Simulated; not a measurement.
# Ta4O10, r2SCAN: a self-consistent calculation at fixed positions

Program: an electronic-structure code (development build), plane waves with its own PAW datasets. The cell is strained, with displaced atoms. It was generated, and needn't be a real material.

## Input

Lengths are in Å, energies in eV and positions fractional. Keys for the starting density, mixing and convergence are left out.

```yaml
crystal:
  lattice:
    - [6.39759711, 2.41412775, 0.06500024]
    - [6.42977754, -2.49889535, 0.03921294]
    - [1.32276545, -0.03749214, -5.37166015]
  atoms:
    - { symbol: Ta, position: [0.39194748, 0.88044748, 0.78135288] }
    - { symbol: Ta, position: [0.10062866, 0.63329954, 0.76521893] }
    - { symbol: Ta, position: [0.63184409, 0.10038567, 0.26049348] }
    - { symbol: Ta, position: [0.89197619, 0.38323351, 0.23443373] }
    - { symbol: O, position: [0.12239397, 0.8751323, 0.75125401] }
    - { symbol: O, position: [0.91176708, 0.08575415, 0.23517615] }
    - { symbol: O, position: [0.42683454, 0.33957737, 0.01165472] }
    - { symbol: O, position: [0.64378798, 0.59672582, 0.47637365] }
    - { symbol: O, position: [0.56470378, 0.66218817, 0.99015873] }
    - { symbol: O, position: [0.32322632, 0.46427109, 0.49891565] }
    - { symbol: O, position: [0.73418274, 0.86085521, 0.64499493] }
    - { symbol: O, position: [0.15355016, 0.23728619, 0.85936784] }
    - { symbol: O, position: [0.28574237, 0.10410049, 0.36424836] }
    - { symbol: O, position: [0.85062431, 0.74714391, 0.12847277] }
kpoints:
  mp_grid: { grid: [4, 4, 4], shift: [0.0, 0.0, 0.0] }
magnetization:
  spin_polarized: false
scf:
  occupations: { method: methfessel_paxton, width: 0.036 }
  lower_state_search: "off"
hamiltonian:
  pseudopotentials: { kind: paw }
  xc: r2scan
basis:
  ecutwfc: 500
```

## Result

- Free energy: -45473.8821 eV per cell, -3248.1344 eV per atom (its zero depends on the PAW datasets)
- Energy extrapolated to zero smearing: -45473.8821 eV per cell
- Valence electrons: 112
- k-points at the start of the run: 36
- Spin: not polarised

Electrons near each atom are the smooth valence density's integral over a sphere (radii in Å: Ta 1.40, O 0.95). The spheres may overlap, only waves up to 11 Å⁻¹ are summed, and the values aren't ionic charges.

| Atom | Electrons |
|---|---|
| Ta 1 | 13.71 |
| Ta 2 | 12.54 |
| Ta 3 | 12.30 |
| Ta 4 | 11.95 |
| O 5 | 5.96 |
| O 6 | 5.90 |
| O 7 | 5.94 |
| O 8 | 5.86 |
| O 9 | 6.42 |
| O 10 | 5.88 |
| O 11 | 5.84 |
| O 12 | 5.90 |
| O 13 | 5.73 |
| O 14 | 5.84 |

Long-wave Fourier components of the smooth valence density, as its integral over the cell times exp(-iG·r), in electrons:

| h k l | d, Å | Re | Im |
|---|---|---|---|
| 1 1 0 | 6.240 | -9.14 | -0.55 |
| 0 0 1 | 5.382 | 3.94 | -0.55 |
| 1 1 1 | 4.640 | -0.57 | -1.95 |
| 0 1 0 | 4.587 | 2.36 | 5.29 |
| 1 0 0 | 4.555 | -1.34 | -0.59 |
| 1 1 -1 | 3.677 | -0.09 | -1.31 |
| 0 1 1 | 3.667 | -25.2 | -0.82 |
| 1 0 1 | 3.612 | 26.2 | -0.41 |
| 1 0 -1 | 3.356 | -21.4 | -0.21 |
| 0 1 -1 | 3.338 | 22.5 | -0.43 |
| 1 2 0 | 3.191 | 0.77 | -0.60 |
| 2 1 0 | 3.159 | 2.75 | 0.16 |
| 2 2 0 | 3.120 | -29.3 | 3.09 |
| 2 2 1 | 3.019 | -1.48 | -0.86 |

This state isn't known to be the ground state.
